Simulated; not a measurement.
# Si2Cu, PBE0: a self-consistent calculation at fixed positions

Program: an electronic-structure code (development build), plane waves with its own PAW datasets. The cell is a known structure type with other elements put in, at an estimated volume. It was generated, and needn't be a real material.

## Input

Lengths are in Å, energies in eV and positions fractional. Keys for the starting density, mixing and convergence are left out.

```yaml
crystal:
  lattice:
    - [2.71410236, 0.0, 0.0]
    - [0.0, 2.71410236, 0.0]
    - [0.0, 0.0, 5.59987458]
  atoms:
    - { symbol: Si, position: [0.5, 0.5, 0.295] }
    - { symbol: Si, position: [0.5, 0.5, 0.705] }
    - { symbol: Cu, position: [0.0, 0.0, 0.0], spin: 1.0 }
kpoints:
  mp_grid: { grid: [7, 7, 3], shift: [0, 0, 0] }
magnetization:
  spin_polarized: true
scf:
  occupations: { method: fermi_dirac, width: 0.0143 }
hamiltonian:
  pseudopotentials: { kind: paw }
  xc: pbe0
basis:
  ecutwfc: 420
```

## Result

- Free energy: -7896.0191 eV per cell, -2632.0064 eV per atom (its zero depends on the PAW datasets)
- Energy extrapolated to zero smearing: -7896.0189 eV per cell
- Valence electrons: 27
- k-points at the start of the run: 20
- Spin: collinear, with every site's spin moment under 0.01 μB

Electrons near each atom are the smooth valence density's integral over a sphere (radii in Å: Si 1.40, Cu 1.40). The spheres may overlap, only waves up to 11 Å⁻¹ are summed, and the values aren't ionic charges.

| Atom | Electrons |
|---|---|
| Si 1 | 3.52 |
| Si 2 | 3.52 |
| Cu 3 | 18.99 |

Long-wave Fourier components of the smooth valence density, as its integral over the cell times exp(-iG·r), in electrons:

| h k l | d, Å | Re | Im |
|---|---|---|---|
| 0 0 1 | 5.600 | 15.9 | 0.00 |
| 0 0 2 | 2.800 | 12.7 | 0.00 |
| 0 1 0 | 2.714 | 12.4 | 0.00 |
| 1 0 0 | 2.714 | 12.4 | 0.00 |
| 0 1 1 | 2.442 | 13.4 | 0.00 |
| 0 1 -1 | 2.442 | 13.4 | 0.00 |
| 1 0 1 | 2.442 | 13.4 | 0.00 |
| 1 0 -1 | 2.442 | 13.4 | 0.00 |
| 0 1 2 | 1.949 | 11.1 | 0.00 |
| 0 1 -2 | 1.949 | 11.1 | 0.00 |
| 1 0 2 | 1.949 | 11.1 | 0.00 |
| 1 0 -2 | 1.949 | 11.1 | 0.00 |
| 1 1 0 | 1.919 | 10.9 | 0.00 |
| 1 -1 0 | 1.919 | 10.9 | 0.00 |

This state isn't known to be the ground state.
